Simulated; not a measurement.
# S2YRb, a composed functional: a self-consistent calculation at fixed positions

Program: an electronic-structure code (development build), plane waves with its own PAW datasets. The cell is a known structure type with other elements put in, then strained and with its atoms displaced. It was generated, and needn't be a real material.

## Input

Lengths are in Å, energies in eV and positions fractional. Keys for the starting density, mixing and convergence are left out.

```yaml
crystal:
  lattice:
    - [4.186364, 0.074109, 0.017132]
    - [-2.029002, 3.528251, -0.136664]
    - [-2.042578, 0.899182, 7.265491]
  atoms:
    - { symbol: S, position: [0.247871, 0.741587, 0.780745] }
    - { symbol: S, position: [0.723945, 0.232128, 0.209858] }
    - { symbol: "Y", position: [0.006429, 0.032777, 0.00714] }
    - { symbol: Rb, position: [0.476176, 0.473716, 0.487496] }
kpoints:
  mp_grid: { grid: [5, 5, 3], shift: [0.5, 0.0, 0.5] }
magnetization:
  spin_polarized: false
scf:
  occupations: { method: fermi_dirac }
  lower_state_search: "off"
hamiltonian:
  pseudopotentials: { kind: paw }
  xc:
    exchange: { pbe: { weight: 1.0, kappa: 0.789, mu: 0.2045 } }
    correlation: pbe
basis:
  ecutwfc: 420
```

## Result

- Free energy: -8902.7570 eV per cell, -2225.6893 eV per atom (its zero depends on the PAW datasets)
- Energy extrapolated to zero smearing: -8902.7570 eV per cell
- Valence electrons: 32
- k-points at the start of the run: 38
- Spin: not polarised

Electrons near each atom are the smooth valence density's integral over a sphere (radii in Å: S 1.32, Y 1.40, Rb 1.40). The spheres may overlap, only waves up to 11 Å⁻¹ are summed, and the values aren't ionic charges.

| Atom | Electrons |
|---|---|
| S 1 | 5.31 |
| S 2 | 5.40 |
| Y 3 | 8.73 |
| Rb 4 | 7.51 |

Long-wave Fourier components of the smooth valence density, as the integral over the cell of the density times exp(-iG·r), in electrons:

| h k l | d, Å | Re | Im |
|---|---|---|---|
| 0 0 1 | 7.303 | 4.04 | -0.90 |
| 0 0 2 | 3.651 | 4.97 | -0.13 |
| 1 0 0 | 3.599 | 0.60 | -1.05 |
| 0 1 0 | 3.551 | 1.22 | -2.10 |
| 1 0 -1 | 3.505 | 4.31 | -0.02 |
| 1 -1 -1 | 3.481 | -0.29 | 1.74 |
| 1 -1 0 | 3.422 | 4.13 | 0.89 |
| 0 1 1 | 3.315 | 4.13 | -1.01 |
| 0 1 -1 | 3.084 | 15.2 | -0.18 |
| 1 0 1 | 3.008 | 14.4 | 1.12 |
| 1 -1 -2 | 2.922 | 13.5 | 0.31 |
| 1 0 -2 | 2.850 | -0.79 | 0.20 |
| 1 -1 1 | 2.820 | -0.29 | 0.33 |
| 0 1 2 | 2.671 | -0.94 | -2.74 |

This state isn't known to be the ground state.
